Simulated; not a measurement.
# Te4S2H2, r2SCAN0: a self-consistent calculation at fixed positions

Program: an electronic-structure code (development build), plane waves with its own PAW datasets. The cell is a known structure type with other elements put in, then strained and with its atoms displaced. It was generated, and needn't be a real material.

## Input

Lengths are in Å, energies in eV and positions fractional. Keys for the starting density, mixing and convergence are left out.

```yaml
crystal:
  lattice:
    - [3.870358, -0.024373, 0.005415]
    - [2.007242, -11.448193, -0.014349]
    - [-0.00543, -0.005785, -3.895456]
  atoms:
    - { symbol: Te, position: [0.927656, 0.149709, 0.763467] }
    - { symbol: Te, position: [0.083479, 0.852086, 0.262675] }
    - { symbol: Te, position: [0.573943, 0.853808, 0.751038] }
    - { symbol: Te, position: [0.420909, 0.147246, 0.234178] }
    - { symbol: S, position: [0.27693, 0.404935, 0.735057] }
    - { symbol: S, position: [0.687566, 0.598298, 0.267064] }
    - { symbol: H, position: [0.179828, 0.65171, 0.769025] }
    - { symbol: H, position: [0.810368, 0.354743, 0.268577] }
kpoints:
  mp_grid: { grid: [3, 1, 3], shift: [0, 0, 0] }
magnetization:
  spin_polarized: false
scf:
  occupations: { method: fermi_dirac }
hamiltonian:
  pseudopotentials: { kind: paw }
  xc: r2scan0
basis:
  ecutwfc: 500
```

## Result

The hybrid ran on the mesh above. Its free energy and density were then corrected to a 5×2×5 mesh, by adding the change that an r2SCAN run showed between the two meshes.

- Free energy: -29808.5971 eV per cell, -3726.0746 eV per atom (its zero depends on the PAW datasets)
- Valence electrons: 78
- k-points at the start of the run: 5
- Spin: not polarised

Electrons near each atom are the smooth valence density's integral over a sphere (radii in Å: Te 1.40, S 1.32, H 0.66). The spheres may overlap, only waves up to 11 Å⁻¹ are summed, and the values aren't ionic charges.

| Atom | Electrons |
|---|---|
| Te 1 | 14.22 |
| Te 2 | 14.21 |
| Te 3 | 14.21 |
| Te 4 | 14.23 |
| S 5 | 4.77 |
| S 6 | 4.77 |
| H 7 | 0.37 |
| H 8 | 0.37 |

Long-wave Fourier components of the smooth valence density, as its integral over the cell times exp(-iG·r), in electrons:

| h k l | d, Å | Re | Im |
|---|---|---|---|
| 0 1 0 | 11.435 | 26.0 | -0.04 |
| 0 2 0 | 5.718 | -12.1 | 0.09 |
| 0 0 1 | 3.895 | 0.51 | 0.03 |
| 1 1 0 | 3.824 | -1.67 | -1.28 |
| 0 3 0 | 3.812 | -38.3 | 0.43 |
| 1 0 0 | 3.808 | -1.54 | -1.25 |
| 0 1 1 | 3.691 | 4.29 | -2.15 |
| 0 1 -1 | 3.684 | -1.70 | -2.11 |
| 1 2 0 | 3.469 | 3.45 | 0.28 |
| 1 -1 0 | 3.433 | 3.16 | 0.42 |
| 0 2 1 | 3.224 | -4.84 | -2.61 |
| 0 2 -1 | 3.215 | 3.82 | -2.51 |
| 1 3 0 | 2.973 | -4.53 | 0.29 |
| 1 -2 0 | 2.936 | -4.41 | 0.00 |

This state isn't known to be the ground state.
